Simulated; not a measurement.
# I2O2Cl2, PBE: a self-consistent calculation at fixed positions

Program: an electronic-structure code (development build), plane waves with its own PAW datasets. The cell matches entry 9009192 of the Crystallography Open Database, at 1.046 times its volume per atom.

## Input

Lengths are in Å, energies in eV and positions fractional. Keys for the starting density, mixing and convergence are left out.

```yaml
crystal:
  lattice:
    - [4.126259, 0.0, 0.0]
    - [0.0, 3.576091, 0.0]
    - [0.0, 0.0, 8.201764]
  atoms:
    - { symbol: I, position: [0.0, 0.5, 0.121] }
    - { symbol: I, position: [0.5, 0.0, 0.879] }
    - { symbol: O, position: [0.0, 0.0, 0.97] }
    - { symbol: O, position: [0.5, 0.5, 0.03] }
    - { symbol: Cl, position: [0.0, 0.0, 0.345] }
    - { symbol: Cl, position: [0.5, 0.5, 0.655] }
kpoints:
  mp_grid: { grid: [4, 5, 3], shift: [0.5, 0.5, 0.0] }
magnetization:
  spin_polarized: false
scf:
  occupations: { method: fermi_dirac }
  lower_state_search: "off"
hamiltonian:
  pseudopotentials: { kind: paw }
  xc: pbe
basis:
  ecutwfc: 420
```

## Result

- Free energy: -18309.9017 eV per cell, -3051.6503 eV per atom (its zero depends on the PAW datasets)
- Energy extrapolated to zero smearing: -18309.8632 eV per cell
- Valence electrons: 60
- k-points at the start of the run: 12
- Spin: not polarised

Electrons near each atom are the smooth valence density's integral over a sphere (radii in Å: I 1.40, O 0.95, Cl 1.28). The spheres may overlap, only waves up to 11 Å⁻¹ are summed, and the values aren't ionic charges.

| Atom | Electrons |
|---|---|
| I 1 | 15.18 |
| I 2 | 15.18 |
| O 3 | 5.69 |
| O 4 | 5.69 |
| Cl 5 | 6.22 |
| Cl 6 | 6.22 |

Long-wave Fourier components of the smooth valence density, as its integral over the cell times exp(-iG·r), in electrons:

| h k l | d, Å | Re | Im |
|---|---|---|---|
| 0 0 1 | 8.202 | 26.5 | 0.00 |
| 0 0 2 | 4.101 | 7.12 | 0.00 |
| 1 0 1 | 3.686 | 0.00 | -21.4 |
| 1 0 -1 | 3.686 | 0.00 | 21.4 |
| 0 1 1 | 3.278 | 0.00 | 9.98 |
| 0 1 -1 | 3.278 | 0.00 | -9.98 |
| 1 0 2 | 2.909 | 0.00 | -10.1 |
| 1 0 -2 | 2.909 | 0.00 | 10.1 |
| 0 0 3 | 2.734 | 0.97 | 0.00 |
| 1 1 0 | 2.702 | -4.18 | 0.00 |
| 1 -1 0 | 2.702 | -4.18 | 0.00 |
| 0 1 2 | 2.695 | 0.00 | 26.7 |
| 0 1 -2 | 2.695 | 0.00 | -26.7 |
| 1 1 1 | 2.567 | -7.84 | 0.00 |

This state isn't known to be the ground state.
